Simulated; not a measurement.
# Os2Sb4, a composed functional: a self-consistent calculation at fixed positions

Program: an electronic-structure code (development build), plane waves with its own PAW datasets. The cell is strained, with displaced atoms. It was generated, and needn't be a real material.

## Input

Lengths are in Å, energies in eV and positions fractional. Keys for the starting density, mixing and convergence are left out.

```yaml
crystal:
  lattice:
    - [5.843449, 0.0716, 0.002024]
    - [0.080739, 6.777759, 0.051652]
    - [0.001092, 0.024718, 3.1685]
  atoms:
    - { symbol: Os, position: [0.982015, 0.042043, 0.030679] }
    - { symbol: Os, position: [0.502569, 0.510615, 0.488548] }
    - { symbol: Sb, position: [0.153473, 0.33583, 0.014426] }
    - { symbol: Sb, position: [0.837234, 0.614296, 0.91503] }
    - { symbol: Sb, position: [0.683911, 0.077508, 0.448039] }
    - { symbol: Sb, position: [0.376737, 0.82173, 0.453242] }
kpoints:
  mp_grid: { grid: [3, 3, 6], shift: [0.5, 0.5, 0.5] }
magnetization:
  spin_polarized: false
scf:
  occupations: { method: fermi_dirac }
  lower_state_search: "off"
hamiltonian:
  pseudopotentials: { kind: paw }
  xc: { exchange: { rpbe: 0.23, rpw86: 0.77 }, correlation: pbesol }
basis:
  ecutwfc: 420
```

## Result

- Free energy: -49053.7871 eV per cell, -8175.6312 eV per atom (its zero depends on the PAW datasets)
- Energy extrapolated to zero smearing: -49053.7580 eV per cell
- Valence electrons: 92
- k-points at the start of the run: 27
- Spin: not polarised

Electrons near each atom are the smooth valence density's integral over a sphere (radii in Å: Os 1.40, Sb 1.40). The spheres may overlap, only waves up to 11 Å⁻¹ are summed, and the values aren't ionic charges.

| Atom | Electrons |
|---|---|
| Os 1 | 15.47 |
| Os 2 | 15.18 |
| Sb 3 | 13.58 |
| Sb 4 | 13.39 |
| Sb 5 | 13.83 |
| Sb 6 | 13.64 |

Long-wave Fourier components of the smooth valence density, as its integral over the cell times exp(-iG·r), in electrons:

| h k l | d, Å | Re | Im |
|---|---|---|---|
| 0 1 0 | 6.776 | 0.24 | 0.28 |
| 1 0 0 | 5.842 | -0.41 | 4.95 |
| 1 1 0 | 4.478 | 6.61 | -6.52 |
| 1 -1 0 | 4.373 | 10.4 | 15.2 |
| 0 2 0 | 3.388 | 15.0 | -8.23 |
| 0 0 1 | 3.168 | -0.57 | -4.37 |
| 1 2 0 | 2.962 | 24.7 | 8.34 |
| 2 0 0 | 2.921 | 4.83 | 3.64 |
| 1 -2 0 | 2.901 | -26.3 | 18.8 |
| 0 1 1 | 2.887 | -6.72 | -16.5 |
| 0 1 -1 | 2.853 | -0.75 | -1.52 |
| 1 0 1 | 2.785 | 30.9 | 2.06 |
| 1 0 -1 | 2.785 | 37.5 | -5.05 |
| 2 1 0 | 2.706 | -21.8 | 0.02 |

This state isn't known to be the ground state.
